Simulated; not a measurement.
# N2Ba4H2, PBE: a self-consistent calculation at fixed positions

Program: an electronic-structure code (development build), plane waves with its own PAW datasets. The cell is strained, with displaced atoms. It was generated, and needn't be a real material.

## Input

Lengths are in Å, energies in eV and positions fractional. Keys for the starting density, mixing and convergence are left out.

```yaml
crystal:
  lattice:
    - [6.063108, 3.60441, -0.049911]
    - [-1.992485, 3.554958, 0.019178]
    - [1.962424, 1.205207, 6.858986]
  atoms:
    - { symbol: "N", position: [0.003859, 0.530318, 0.496981] }
    - { symbol: "N", position: [0.515056, 0.98316, 0.494863] }
    - { symbol: Ba, position: [0.257865, 0.499847, 0.715035] }
    - { symbol: Ba, position: [0.757408, 0.028489, 0.72707] }
    - { symbol: Ba, position: [0.24776, 0.993165, 0.291904] }
    - { symbol: Ba, position: [0.741451, 0.528827, 0.254878] }
    - { symbol: H, position: [0.000596, 0.959884, 0.998314] }
    - { symbol: H, position: [0.472236, 0.508791, 0.007968] }
kpoints:
  mp_grid: { grid: [3, 5, 3], shift: [0.0, 0.0, 0.0] }
magnetization:
  spin_polarized: false
scf:
  occupations: { method: methfessel_paxton, width: 0.0435 }
  lower_state_search: "off"
hamiltonian:
  pseudopotentials: { kind: paw }
  xc: pbe
total_charge: -1
basis:
  ecutwfc: 420
```

## Result

- Free energy: -24592.9487 eV per cell, -3074.1186 eV per atom (its zero depends on the PAW datasets)
- Energy extrapolated to zero smearing: -24592.9487 eV per cell
- Valence electrons: 53
- k-points at the start of the run: 23
- Spin: not polarised

Electrons near each atom are the smooth valence density's integral over a sphere (radii in Å: N 1.02, Ba 1.40, H 0.66). The spheres may overlap, only waves up to 11 Å⁻¹ are summed, and the values aren't ionic charges.

| Atom | Electrons |
|---|---|
| N 1 | 4.62 |
| N 2 | 4.63 |
| Ba 3 | 7.47 |
| Ba 4 | 7.46 |
| Ba 5 | 7.49 |
| Ba 6 | 7.46 |
| H 7 | 0.61 |
| H 8 | 0.61 |

Long-wave Fourier components of the smooth valence density, as its integral over the cell times exp(-iG·r), in electrons:

| h k l | d, Å | Re | Im |
|---|---|---|---|
| 0 0 1 | 6.875 | -13.1 | -0.30 |
| 1 0 0 | 6.701 | -0.29 | 0.13 |
| 1 0 1 | 5.782 | 0.14 | 2.05 |
| 1 0 -1 | 4.191 | -0.09 | 0.85 |
| 0 1 0 | 4.074 | 0.04 | 1.83 |
| 1 0 2 | 3.538 | 1.54 | -0.65 |
| 0 1 1 | 3.520 | 1.04 | -0.81 |
| 1 1 0 | 3.514 | -5.31 | 1.07 |
| 0 1 -1 | 3.490 | -2.52 | -0.92 |
| 2 0 1 | 3.467 | -4.78 | 0.94 |
| 1 -1 0 | 3.449 | -5.58 | 0.17 |
| 0 0 2 | 3.437 | -6.49 | -0.30 |
| 1 1 1 | 3.372 | -7.10 | 0.85 |
| 2 0 0 | 3.351 | -7.18 | -0.38 |

This state isn't known to be the ground state.
